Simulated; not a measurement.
# EuGe3B2, PBE: a self-consistent calculation at fixed positions

Program: an electronic-structure code (development build), plane waves with its own PAW datasets. The cell is a known structure type with other elements put in, then strained and with its atoms displaced. It was generated, and needn't be a real material.

## Input

Lengths are in Å, energies in eV and positions fractional. Keys for the starting density, mixing and convergence are left out.

```yaml
crystal:
  lattice:
    - [5.933585, 0.000119, -0.000108]
    - [-2.966689, 5.138233, 3.8e-05]
    - [-5.5e-05, -1.0e-05, 3.024859]
  atoms:
    - { symbol: Eu, position: [0.983536, 0.005197, 0.96831] }
    - { symbol: Ge, position: [0.492595, 0.001499, 0.483478] }
    - { symbol: Ge, position: [0.50941, 0.517605, 0.445723] }
    - { symbol: Ge, position: [0.99756, 0.512908, 0.50852] }
    - { symbol: B, position: [0.347324, 0.667815, 0.040946] }
    - { symbol: B, position: [0.66592, 0.343078, 8.6e-05] }
kpoints:
  mp_grid: { grid: [4, 4, 6], shift: [0.0, 0.0, 0.0] }
magnetization:
  spin_polarized: false
scf:
  occupations: { method: methfessel_paxton, width: 0.0679 }
  lower_state_search: "off"
hamiltonian:
  pseudopotentials: { kind: paw }
  xc: pbe
basis:
  ecutwfc: 420
```

## Result

- Free energy: -21953.0224 eV per cell, -3658.8371 eV per atom (its zero depends on the PAW datasets)
- Energy extrapolated to zero smearing: -21953.0205 eV per cell
- Valence electrons: 65
- k-points at the start of the run: 52
- Spin: not polarised

Electrons near each atom are the smooth valence density's integral over a sphere (radii in Å: Eu 1.40, Ge 1.40, B 1.15). The spheres may overlap, only waves up to 11 Å⁻¹ are summed, and the values aren't ionic charges.

| Atom | Electrons |
|---|---|
| Eu 1 | 14.83 |
| Ge 2 | 13.11 |
| Ge 3 | 13.26 |
| Ge 4 | 13.08 |
| B 5 | 2.85 |
| B 6 | 2.79 |

Long-wave Fourier components of the smooth valence density, as its integral over the cell times exp(-iG·r), in electrons:

| h k l | d, Å | Re | Im |
|---|---|---|---|
| 1 0 0 | 5.139 | -1.04 | 1.86 |
| 1 -1 0 | 5.138 | -0.57 | 0.65 |
| 0 1 0 | 5.138 | -0.82 | 1.85 |
| 0 0 1 | 3.025 | -16.3 | -2.22 |
| 2 -1 0 | 2.967 | 2.35 | 2.12 |
| 1 1 0 | 2.967 | 2.51 | -0.86 |
| 1 -2 0 | 2.967 | 2.49 | 1.17 |
| 1 0 -1 | 2.607 | 15.5 | -5.49 |
| 1 -1 -1 | 2.607 | 16.2 | 2.79 |
| 0 1 -1 | 2.607 | 14.7 | -5.18 |
| 1 0 1 | 2.607 | 15.0 | 6.88 |
| 0 1 1 | 2.607 | 15.9 | 1.54 |
| 1 -1 1 | 2.607 | 16.6 | 1.25 |
| 2 0 0 | 2.569 | 33.4 | 1.85 |

This state isn't known to be the ground state.
